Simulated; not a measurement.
# Ir4Pr2, PBE: a self-consistent calculation at fixed positions

Program: an electronic-structure code (development build), plane waves with its own PAW datasets. The cell is a known structure type with other elements put in, at an estimated volume. It was generated, and needn't be a real material.

## Input

Lengths are in Å, energies in eV and positions fractional. Keys for the starting density, mixing and convergence are left out.

```yaml
crystal:
  lattice:
    - [0.0, 3.810892, 3.810892]
    - [3.810892, 0.0, 3.810892]
    - [3.810892, 3.810892, 0.0]
  atoms:
    - { symbol: Ir, position: [0.625, 0.625, 0.625] }
    - { symbol: Ir, position: [0.125, 0.625, 0.625] }
    - { symbol: Ir, position: [0.625, 0.625, 0.125] }
    - { symbol: Ir, position: [0.625, 0.125, 0.625] }
    - { symbol: Pr, position: [0.0, 0.0, 0.0] }
    - { symbol: Pr, position: [0.25, 0.25, 0.25] }
kpoints:
  mp_grid: { grid: [4, 4, 4], shift: [0.0, 0.0, 0.0] }
magnetization:
  spin_polarized: false
scf:
  occupations: { method: fermi_dirac }
  lower_state_search: "off"
hamiltonian:
  pseudopotentials: { kind: paw }
  xc: pbe
basis:
  ecutwfc: 420
```

## Result

- Free energy: -61614.2924 eV per cell, -10269.0487 eV per atom (its zero depends on the PAW datasets)
- Energy extrapolated to zero smearing: -61613.9590 eV per cell
- Valence electrons: 94
- k-points at the start of the run: 8
- Spin: not polarised

Electrons near each atom are the smooth valence density's integral over a sphere (radii in Å: Ir 1.40, Pr 1.40). The spheres may overlap, only waves up to 11 Å⁻¹ are summed, and the values aren't ionic charges.

| Atom | Electrons |
|---|---|
| Ir 1 | 16.10 |
| Ir 2 | 16.10 |
| Ir 3 | 16.10 |
| Ir 4 | 16.10 |
| Pr 5 | 10.55 |
| Pr 6 | 10.55 |

Long-wave Fourier components of the smooth valence density, as its integral over the cell times exp(-iG·r), in electrons:

| h k l | d, Å | Re | Im |
|---|---|---|---|
| 0 0 1 | 4.400 | -10.0 | 10.0 |
| 0 1 0 | 4.400 | -10.0 | 10.0 |
| 1 0 0 | 4.400 | -10.0 | 10.0 |
| 1 1 1 | 4.400 | -10.0 | -10.0 |
| 0 1 -1 | 2.695 | 9.23 | 0.00 |
| 1 0 -1 | 2.695 | 9.23 | 0.00 |
| 1 1 2 | 2.695 | 9.23 | 0.00 |
| 1 2 1 | 2.695 | 9.23 | 0.00 |
| 1 -1 0 | 2.695 | 9.23 | 0.00 |
| 2 1 1 | 2.695 | 9.23 | 0.00 |
| 1 1 -1 | 2.298 | 13.6 | -13.6 |
| 1 2 0 | 2.298 | 13.6 | 13.6 |
| 2 1 0 | 2.298 | 13.6 | 13.6 |
| 2 2 1 | 2.298 | 13.6 | -13.6 |

This state isn't known to be the ground state.
